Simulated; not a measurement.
# Cl6ZrSe4, PBE: a self-consistent calculation at fixed positions

Program: an electronic-structure code (development build), plane waves with its own PAW datasets. The cell is a known structure type with other elements put in, at an estimated volume. It was generated, and needn't be a real material.

## Input

Lengths are in Å, energies in eV and positions fractional. Keys for the starting density, mixing and convergence are left out.

```yaml
crystal:
  lattice:
    - [6.499837, 0.0, 0.0]
    - [0.60089, 6.526917, 0.0]
    - [1.865749, 1.929452, 7.06628]
  atoms:
    - { symbol: Cl, position: [0.1227, 0.6477, 0.1084] }
    - { symbol: Cl, position: [0.8773, 0.3523, 0.8916] }
    - { symbol: Zr, position: [0.0, 0.0, 0.0] }
    - { symbol: Cl, position: [0.2157, 0.0229, 0.6954] }
    - { symbol: Cl, position: [0.7843, 0.9771, 0.3046] }
    - { symbol: Cl, position: [0.27, 0.127, 0.0884] }
    - { symbol: Cl, position: [0.73, 0.873, 0.9116] }
    - { symbol: Se, position: [0.50408, 0.4202, 0.28775] }
    - { symbol: Se, position: [0.49592, 0.5798, 0.71225] }
    - { symbol: Se, position: [0.27738, 0.68076, 0.45809] }
    - { symbol: Se, position: [0.72262, 0.31924, 0.54191] }
kpoints:
  mp_grid: { grid: [3, 3, 3], shift: [0.5, 0.0, 0.5] }
magnetization:
  spin_polarized: false
scf:
  occupations: { method: cold, width: 0.0986 }
  lower_state_search: "off"
hamiltonian:
  pseudopotentials: { kind: paw }
  xc: pbe
basis:
  ecutwfc: 420
```

## Result

- Free energy: -32545.1901 eV per cell, -2958.6536 eV per atom (its zero depends on the PAW datasets)
- Energy extrapolated to zero smearing: -32545.1901 eV per cell
- Valence electrons: 118
- k-points at the start of the run: 14
- Spin: not polarised

Electrons near each atom are the smooth valence density's integral over a sphere (radii in Å: Cl 1.28, Zr 1.40, Se 1.40). The spheres may overlap, only waves up to 11 Å⁻¹ are summed, and the values aren't ionic charges.

| Atom | Electrons |
|---|---|
| Cl 1 | 6.26 |
| Cl 2 | 6.26 |
| Zr 3 | 10.45 |
| Cl 4 | 6.27 |
| Cl 5 | 6.27 |
| Cl 6 | 6.28 |
| Cl 7 | 6.28 |
| Se 8 | 14.61 |
| Se 9 | 14.61 |
| Se 10 | 14.61 |
| Se 11 | 14.61 |

Long-wave Fourier components of the smooth valence density, as the integral over the cell of the density times exp(-iG·r), in electrons:

| h k l | d, Å | Re | Im |
|---|---|---|---|
| 0 0 1 | 7.066 | -8.86 | 0.00 |
| 1 0 0 | 6.297 | -14.0 | 0.00 |
| 0 1 0 | 6.296 | -14.2 | 0.00 |
| 0 1 1 | 5.471 | 20.6 | 0.00 |
| 1 0 1 | 5.357 | 17.7 | 0.00 |
| 1 1 1 | 4.614 | -1.54 | 0.00 |
| 1 1 0 | 4.509 | 50.3 | 0.00 |
| 1 -1 0 | 4.398 | 9.26 | 0.00 |
| 1 0 -1 | 4.239 | 28.4 | 0.00 |
| 0 1 -1 | 4.185 | 24.8 | 0.00 |
| 1 -1 -1 | 3.772 | 23.1 | 0.00 |
| 1 -1 1 | 3.697 | 13.2 | 0.00 |
| 0 0 2 | 3.533 | 5.30 | 0.00 |
| 0 1 2 | 3.500 | 6.51 | 0.00 |

This state isn't known to be the ground state.
